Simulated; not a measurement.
# Mn2Cr4S8, PBE: a self-consistent calculation at fixed positions

Program: an electronic-structure code (development build), plane waves with its own PAW datasets. The cell is strained, with displaced atoms. It was generated, and needn't be a real material.

## Input

Lengths are in Å, energies in eV and positions fractional. Keys for the starting density, mixing and convergence are left out.

```yaml
crystal:
  lattice:
    - [-0.105996, 5.213492, 5.113288]
    - [4.872083, -0.042854, 5.050146]
    - [4.939915, 5.218181, -0.110685]
  atoms:
    - { symbol: Mn, position: [0.012326, 0.981577, 0.000219] }
    - { symbol: Mn, position: [0.249858, 0.245569, 0.257822] }
    - { symbol: Cr, position: [0.6388, 0.607957, 0.625577] }
    - { symbol: Cr, position: [0.122921, 0.620311, 0.637479] }
    - { symbol: Cr, position: [0.628456, 0.621541, 0.110572] }
    - { symbol: Cr, position: [0.659632, 0.112478, 0.601845] }
    - { symbol: S, position: [0.386661, 0.387035, 0.374564] }
    - { symbol: S, position: [0.392701, 0.8493, 0.89275] }
    - { symbol: S, position: [0.381699, 0.40378, 0.848234] }
    - { symbol: S, position: [0.845871, 0.401875, 0.862139] }
    - { symbol: S, position: [0.842766, 0.376852, 0.394875] }
    - { symbol: S, position: [0.869238, 0.863535, 0.858758] }
    - { symbol: S, position: [0.382247, 0.832802, 0.397709] }
    - { symbol: S, position: [0.854597, 0.850322, 0.412706] }
kpoints:
  mp_grid: { grid: [3, 3, 3], shift: [0.0, 0.5, 0.0] }
magnetization:
  spin_polarized: false
scf:
  occupations: { method: fermi_dirac }
  lower_state_search: "off"
hamiltonian:
  pseudopotentials: { kind: paw }
  xc: pbe
basis:
  ecutwfc: 420
```

## Result

- Free energy: -28526.2153 eV per cell, -2037.5868 eV per atom (its zero depends on the PAW datasets)
- Energy extrapolated to zero smearing: -28525.6849 eV per cell
- Valence electrons: 134
- k-points at the start of the run: 14
- Spin: not polarised

Electrons near each atom are the smooth valence density's integral over a sphere (radii in Å: Mn 1.40, Cr 1.40, S 1.32). The spheres may overlap, only waves up to 11 Å⁻¹ are summed, and the values aren't ionic charges.

| Atom | Electrons |
|---|---|
| Mn 1 | 14.33 |
| Mn 2 | 14.29 |
| Cr 3 | 13.52 |
| Cr 4 | 13.28 |
| Cr 5 | 13.32 |
| Cr 6 | 13.29 |
| S 7 | 5.35 |
| S 8 | 5.35 |
| S 9 | 5.31 |
| S 10 | 5.40 |
| S 11 | 5.42 |
| S 12 | 5.42 |
| S 13 | 5.33 |
| S 14 | 5.42 |

Long-wave Fourier components of the smooth valence density, as the integral over the cell of the density times exp(-iG·r), in electrons:

| h k l | d, Å | Re | Im |
|---|---|---|---|
| 0 0 1 | 5.969 | -6.91 | 6.87 |
| 1 0 0 | 5.963 | -3.90 | 8.44 |
| 0 1 0 | 5.859 | -8.28 | 8.53 |
| 1 1 1 | 5.795 | -4.54 | -5.16 |
| 1 0 1 | 5.237 | -3.25 | -0.46 |
| 1 1 0 | 5.135 | 3.47 | -0.16 |
| 0 1 1 | 4.957 | -3.72 | 1.39 |
| 0 1 -1 | 3.684 | 23.4 | 6.27 |
| 2 1 1 | 3.649 | 22.8 | -0.29 |
| 1 0 -1 | 3.629 | 22.6 | -6.13 |
| 1 -1 0 | 3.614 | 23.3 | -1.43 |
| 1 1 2 | 3.586 | 22.8 | -2.76 |
| 1 2 1 | 3.506 | 22.6 | 0.05 |
| 1 0 2 | 3.147 | 22.1 | 24.0 |

This state isn't known to be the ground state. Spin polarisation was switched off, and a magnetic state may lie much lower.
